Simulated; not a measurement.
# Si2SmAg2, PBE: a self-consistent calculation at fixed positions

Program: an electronic-structure code (development build), plane waves with its own PAW datasets. The cell is strained, with displaced atoms. It was generated, and needn't be a real material.

## Input

Lengths are in Å, energies in eV and positions fractional. Keys for the starting density, mixing and convergence are left out.

```yaml
crystal:
  lattice:
    - [0.115693, 4.231901, -0.12499]
    - [4.06978, 0.115693, -0.06255]
    - [2.17293, 2.334044, -5.463497]
  atoms:
    - { symbol: Si, position: [0.314979, 0.333383, 0.230553] }
    - { symbol: Si, position: [0.668334, 0.565564, 0.722455] }
    - { symbol: Sm, position: [0.013184, 0.031466, 0.041565] }
    - { symbol: Ag, position: [0.789943, 0.336716, 0.477288] }
    - { symbol: Ag, position: [0.275803, 0.756086, 0.499581] }
kpoints:
  mp_grid: { grid: [5, 5, 4], shift: [0.5, 0.5, 0.0] }
magnetization:
  spin_polarized: false
scf:
  occupations: { method: fermi_dirac }
  lower_state_search: "off"
hamiltonian:
  pseudopotentials: { kind: paw }
  xc: pbe
basis:
  ecutwfc: 420
```

## Result

- Free energy: -24690.8913 eV per cell, -4938.1783 eV per atom (its zero depends on the PAW datasets)
- Energy extrapolated to zero smearing: -24690.5023 eV per cell
- Valence electrons: 62
- k-points at the start of the run: 51
- Spin: not polarised

Electrons near each atom are the smooth valence density's integral over a sphere (radii in Å: Si 1.40, Sm 1.40, Ag 1.40). The spheres may overlap, only waves up to 11 Å⁻¹ are summed, and the values aren't ionic charges.

| Atom | Electrons |
|---|---|
| Si 1 | 3.88 |
| Si 2 | 4.20 |
| Sm 3 | 13.78 |
| Ag 4 | 18.79 |
| Ag 5 | 18.48 |

Long-wave Fourier components of the smooth valence density, as the integral over the cell of the density times exp(-iG·r), in electrons:

| h k l | d, Å | Re | Im |
|---|---|---|---|
| 0 0 1 | 5.361 | -20.6 | -5.74 |
| 1 0 1 | 4.008 | 7.58 | -4.51 |
| 1 0 0 | 3.853 | 10.2 | -1.29 |
| 0 1 1 | 3.836 | 12.5 | -7.05 |
| 0 1 0 | 3.765 | 0.77 | -0.84 |
| 1 1 1 | 3.011 | -13.2 | 6.83 |
| 1 -1 0 | 2.851 | -13.9 | -1.56 |
| 1 0 2 | 2.809 | 5.13 | -4.22 |
| 0 1 2 | 2.722 | 4.19 | -4.05 |
| 1 1 2 | 2.697 | 27.0 | -13.3 |
| 0 0 2 | 2.680 | 27.7 | -1.06 |
| 1 0 -1 | 2.653 | 6.27 | 1.96 |
| 0 1 -1 | 2.647 | 15.2 | -1.94 |
| 1 1 0 | 2.558 | 25.1 | -12.2 |

This state isn't known to be the ground state. Spin polarisation was switched off, and a magnetic state may lie much lower.
